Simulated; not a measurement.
# Au6H6Y2, a composed functional: a self-consistent calculation at fixed positions

Program: an electronic-structure code (development build), plane waves with its own PAW datasets. The cell is a known structure type with other elements put in, at an estimated volume. It was generated, and needn't be a real material.

## Input

Lengths are in Å, energies in eV and positions fractional. Keys for the starting density, mixing and convergence are left out.

```yaml
crystal:
  lattice:
    - [7.058354, 0.0, 0.0]
    - [-3.529177, 6.11272, 0.0]
    - [0.0, 0.0, 3.995337]
  atoms:
    - { symbol: Au, position: [0.3958, 0.3116, 0.25] }
    - { symbol: Au, position: [0.0842, 0.3958, 0.75] }
    - { symbol: Au, position: [0.6884, 0.0842, 0.25] }
    - { symbol: Au, position: [0.6042, 0.6884, 0.75] }
    - { symbol: Au, position: [0.9158, 0.6042, 0.25] }
    - { symbol: Au, position: [0.3116, 0.9158, 0.75] }
    - { symbol: H, position: [0.258456, 0.143656, 0.25] }
    - { symbol: H, position: [0.1148, 0.258456, 0.75] }
    - { symbol: H, position: [0.856344, 0.1148, 0.25] }
    - { symbol: H, position: [0.741544, 0.856344, 0.75] }
    - { symbol: H, position: [0.8852, 0.741544, 0.25] }
    - { symbol: H, position: [0.143656, 0.8852, 0.75] }
    - { symbol: "Y", position: [0.33333, 0.66667, 0.25] }
    - { symbol: "Y", position: [0.66666, 0.33333, 0.75] }
kpoints:
  mp_grid: { grid: [3, 3, 5], shift: [0.0, 0.0, 0.5] }
magnetization:
  spin_polarized: false
scf:
  occupations: { method: fermi_dirac }
  lower_state_search: "off"
hamiltonian:
  pseudopotentials: { kind: paw }
  xc:
    exchange: { pbe: { weight: 1.0, kappa: 0.513, mu: 0.2567 } }
    correlation: lyp
basis:
  ecutwfc: 420
```

## Result

- Free energy: -86823.4323 eV per cell, -6201.6737 eV per atom (its zero depends on the PAW datasets)
- Energy extrapolated to zero smearing: -86823.3810 eV per cell
- Valence electrons: 142
- k-points at the start of the run: 9
- Spin: not polarised

Electrons near each atom are the smooth valence density's integral over a sphere (radii in Å: Au 1.40, H 0.66, Y 1.40). The spheres may overlap, only waves up to 11 Å⁻¹ are summed, and the values aren't ionic charges.

| Atom | Electrons |
|---|---|
| Au 1 | 18.59 |
| Au 2 | 18.59 |
| Au 3 | 18.59 |
| Au 4 | 18.59 |
| Au 5 | 18.59 |
| Au 6 | 18.59 |
| H 7 | 1.72 |
| H 8 | 1.72 |
| H 9 | 1.72 |
| H 10 | 1.72 |
| H 11 | 1.72 |
| H 12 | 1.72 |
| Y 13 | 9.46 |
| Y 14 | 9.46 |

Long-wave Fourier components of the smooth valence density, as its integral over the cell times exp(-iG·r), in electrons:

| h k l | d, Å | Re | Im |
|---|---|---|---|
| 0 1 0 | 6.113 | -16.8 | 0.00 |
| 1 0 0 | 6.113 | -16.8 | 0.00 |
| 1 -1 0 | 6.113 | -16.8 | 0.00 |
| 1 1 0 | 3.529 | -17.7 | 0.00 |
| 1 -2 0 | 3.529 | -17.7 | 0.00 |
| 2 -1 0 | 3.529 | -17.7 | 0.00 |
| 0 1 1 | 3.344 | -11.3 | 0.00 |
| 0 1 -1 | 3.344 | 11.3 | 0.00 |
| 1 0 1 | 3.344 | 11.3 | 0.00 |
| 1 0 -1 | 3.344 | -11.3 | 0.00 |
| 1 -1 1 | 3.344 | -11.3 | 0.00 |
| 1 -1 -1 | 3.344 | 11.3 | 0.00 |
| 0 2 0 | 3.056 | -6.37 | 0.00 |
| 2 0 0 | 3.056 | -6.37 | 0.00 |

This state isn't known to be the ground state.
